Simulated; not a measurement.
# Tl3Se3As, PBE0: a self-consistent calculation at fixed positions

Program: an electronic-structure code (development build), plane waves with its own PAW datasets. The cell is strained, with displaced atoms. It was generated, and needn't be a real material.

## Input

Lengths are in Å, energies in eV and positions fractional. Keys for the starting density, mixing and convergence are left out.

```yaml
crystal:
  lattice:
    - [4.890248, 2.854757, 2.306114]
    - [-4.876274, 2.800091, 2.342819]
    - [-0.040355, -5.674436, 2.348056]
  atoms:
    - { symbol: Tl, position: [0.201136, 0.199183, 0.587303] }
    - { symbol: Tl, position: [0.573315, 0.198709, 0.188622] }
    - { symbol: Tl, position: [0.198637, 0.585567, 0.190922] }
    - { symbol: Se, position: [0.653212, 0.653292, 0.038929] }
    - { symbol: Se, position: [0.040028, 0.651883, 0.64432] }
    - { symbol: Se, position: [0.665767, 0.040781, 0.658291] }
    - { symbol: As, position: [0.739832, 0.744962, 0.749313] }
kpoints:
  mp_grid: { grid: [2, 2, 2], shift: [0, 0, 0] }
magnetization:
  spin_polarized: false
scf:
  occupations: { method: fermi_dirac }
hamiltonian:
  pseudopotentials: { kind: paw }
  xc: pbe0
basis:
  ecutwfc: 420
```

## Result

The hybrid ran on the mesh above. Its free energy and density were then corrected to a 4×4×4 mesh, by adding the change that a PBE run showed between the two meshes.

- Free energy: -55602.6573 eV per cell, -7943.2368 eV per atom (its zero depends on the PAW datasets)
- Valence electrons: 102
- k-points at the start of the run: 8
- Spin: not polarised

Electrons near each atom are the smooth valence density's integral over a sphere (radii in Å: Tl 1.40, Se 1.40, As 1.40). The spheres may overlap, only waves up to 11 Å⁻¹ are summed, and the values aren't ionic charges.

| Atom | Electrons |
|---|---|
| Tl 1 | 11.17 |
| Tl 2 | 11.16 |
| Tl 3 | 11.16 |
| Se 4 | 15.17 |
| Se 5 | 15.05 |
| Se 6 | 15.18 |
| As 7 | 14.61 |

Long-wave Fourier components of the smooth valence density, as the integral over the cell of the density times exp(-iG·r), in electrons:

| h k l | d, Å | Re | Im |
|---|---|---|---|
| 0 0 1 | 5.417 | -3.96 | 18.5 |
| 0 1 0 | 5.393 | -5.34 | 17.9 |
| 1 0 0 | 5.380 | -5.20 | 17.9 |
| 1 0 -1 | 4.926 | 0.02 | 0.22 |
| 1 -1 0 | 4.883 | 1.51 | 0.55 |
| 0 1 -1 | 4.878 | 0.30 | -0.81 |
| 1 -1 -1 | 3.650 | 12.3 | -9.17 |
| 1 1 -1 | 3.624 | 9.91 | 8.01 |
| 1 -1 1 | 3.604 | 8.75 | 9.06 |
| 0 1 1 | 3.246 | -24.1 | 19.9 |
| 1 1 0 | 3.229 | -24.9 | 20.1 |
| 1 0 1 | 3.227 | -27.4 | 20.0 |
| 1 0 -2 | 2.936 | -3.61 | -4.16 |
| 2 0 -1 | 2.918 | -6.32 | 5.73 |

This state isn't known to be the ground state.
